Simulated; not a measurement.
# Sc2Al2O2C2, a composed functional: a self-consistent calculation at fixed positions

Program: an electronic-structure code (development build), plane waves with its own PAW datasets. The cell is strained, with displaced atoms. It was generated, and needn't be a real material.

## Input

Lengths are in Å, energies in eV and positions fractional. Keys for the starting density, mixing and convergence are left out.

```yaml
crystal:
  lattice:
    - [1.59527, 2.830749, 0.070598]
    - [-1.645735, 2.859886, 0.063653]
    - [0.038209, -1.658191, 9.968424]
  atoms:
    - { symbol: Sc, position: [0.972118, 0.990067, 0.99621] }
    - { symbol: Sc, position: [0.544311, 0.507031, 0.518685] }
    - { symbol: Al, position: [0.702275, 0.797402, 0.226511] }
    - { symbol: Al, position: [0.264889, 0.326398, 0.783202] }
    - { symbol: O, position: [0.162107, 0.141217, 0.592877] }
    - { symbol: O, position: [0.847807, 0.815997, 0.388194] }
    - { symbol: C, position: [0.575859, 0.628955, 0.851776] }
    - { symbol: C, position: [0.386608, 0.446268, 0.13703] }
kpoints:
  mp_grid: { grid: [5, 5, 1], shift: [0, 0, 0] }
magnetization:
  spin_polarized: false
scf:
  occupations: { method: gaussian, width: 0.0405 }
hamiltonian:
  pseudopotentials: { kind: paw }
  xc:
    exchange: hjs_pbesol
    correlation: pbesol
    exx: { coeff: 0.265, omega: 0.214 }
basis:
  ecutwfc: 420
```

## Result

The hybrid ran on the mesh above. Its free energy and density were then corrected to a 6×6×2 mesh, by adding the change that a PBEsol run showed between the two meshes.

- Free energy: -6925.3962 eV per cell, -865.6745 eV per atom (its zero depends on the PAW datasets)
- Valence electrons: 48
- k-points at the start of the run: 13
- Spin: not polarised

Electrons near each atom are the smooth valence density's integral over a sphere (radii in Å: Sc 1.40, Al 1.40, O 0.95, C 1.06). The spheres may overlap, only waves up to 11 Å⁻¹ are summed, and the values aren't ionic charges.

| Atom | Electrons |
|---|---|
| Sc 1 | 9.92 |
| Sc 2 | 10.21 |
| Al 3 | 3.55 |
| Al 4 | 3.08 |
| O 5 | 5.90 |
| O 6 | 5.83 |
| C 7 | 4.00 |
| C 8 | 3.92 |

Long-wave Fourier components of the smooth valence density, as its integral over the cell times exp(-iG·r), in electrons:

| h k l | d, Å | Re | Im |
|---|---|---|---|
| 0 0 1 | 10.005 | -3.41 | 0.97 |
| 0 0 2 | 5.002 | 15.4 | -1.07 |
| 0 0 3 | 3.335 | -2.16 | 2.85 |
| 0 1 0 | 2.830 | 0.61 | 2.23 |
| 1 1 0 | 2.817 | 9.08 | -0.88 |
| 1 1 -1 | 2.817 | -3.94 | 2.70 |
| 1 0 0 | 2.789 | 0.99 | 2.05 |
| 0 1 -1 | 2.778 | 2.58 | 0.43 |
| 1 0 -1 | 2.733 | 2.40 | 0.59 |
| 0 1 1 | 2.671 | 8.36 | 0.33 |
| 1 0 1 | 2.642 | 7.54 | -1.67 |
| 1 1 1 | 2.618 | 11.6 | 4.85 |
| 1 1 -2 | 2.617 | 13.6 | 1.18 |
| 0 1 -2 | 2.546 | 10.6 | -1.68 |

This state isn't known to be the ground state.
